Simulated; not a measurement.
# HgSnCu2S4, r2SCAN: a self-consistent calculation at fixed positions

Program: an electronic-structure code (development build), plane waves with its own PAW datasets. The cell is strained, with displaced atoms. It was generated, and needn't be a real material.

## Input

Lengths are in Å, energies in eV and positions fractional. Keys for the starting density, mixing and convergence are left out.

```yaml
crystal:
  lattice:
    - [-0.162768, 5.797198, 0.201534]
    - [5.782214, -0.162768, -0.211854]
    - [3.015889, 2.621091, -5.630366]
  atoms:
    - { symbol: Hg, position: [0.042908, 0.036467, 0.944664] }
    - { symbol: Sn, position: [0.522068, 0.517036, 0.015616] }
    - { symbol: Cu, position: [0.260574, 0.740323, 0.495962] }
    - { symbol: Cu, position: [0.753849, 0.26899, 0.465913] }
    - { symbol: S, position: [0.592249, 0.615859, 0.261117] }
    - { symbol: S, position: [0.479212, 0.909467, 0.718468] }
    - { symbol: S, position: [0.123694, 0.126671, 0.233197] }
    - { symbol: S, position: [0.907948, 0.412376, 0.703283] }
kpoints:
  mp_grid: { grid: [4, 4, 3], shift: [0.5, 0.5, 0.5] }
magnetization:
  spin_polarized: true
scf:
  occupations: { method: methfessel_paxton, width: 0.0663 }
hamiltonian:
  pseudopotentials: { kind: paw }
  xc: r2scan
basis:
  ecutwfc: 500
```

## Result

- Free energy: -36753.2029 eV per cell, -4594.1504 eV per atom (its zero depends on the PAW datasets)
- Energy extrapolated to zero smearing: -36753.2029 eV per cell
- Valence electrons: 96
- k-points at the start of the run: 24
- Spin: collinear, with every site's spin moment under 0.01 μB

Electrons near each atom are the smooth valence density's integral over a sphere (radii in Å: Hg 1.40, Sn 1.40, Cu 1.40, S 1.32). The spheres may overlap, only waves up to 11 Å⁻¹ are summed, and the values aren't ionic charges.

| Atom | Electrons |
|---|---|
| Hg 1 | 18.56 |
| Sn 2 | 12.38 |
| Cu 3 | 18.38 |
| Cu 4 | 18.63 |
| S 5 | 5.54 |
| S 6 | 5.49 |
| S 7 | 5.30 |
| S 8 | 5.34 |

Long-wave Fourier components of the smooth valence density, as its integral over the cell times exp(-iG·r), in electrons:

| h k l | d, Å | Re | Im |
|---|---|---|---|
| 0 0 1 | 5.604 | -8.99 | 0.40 |
| 1 0 0 | 5.283 | 3.10 | -1.71 |
| 0 1 1 | 5.280 | 6.20 | 4.17 |
| 1 0 1 | 5.004 | 7.64 | 2.85 |
| 0 1 0 | 4.986 | 1.90 | -2.65 |
| 1 -1 0 | 4.193 | -6.76 | 1.83 |
| 1 1 1 | 3.979 | -9.00 | -11.1 |
| 1 -1 -1 | 3.530 | 55.3 | 3.62 |
| 1 1 2 | 3.249 | 50.2 | 15.3 |
| 0 1 2 | 3.241 | 5.65 | 8.75 |
| 1 1 0 | 3.240 | 47.1 | -21.0 |
| 1 0 -1 | 3.238 | 1.90 | -7.53 |
| 1 -1 1 | 3.208 | 50.9 | -5.50 |
| 1 0 2 | 3.047 | -1.07 | 5.30 |

This state isn't known to be the ground state.
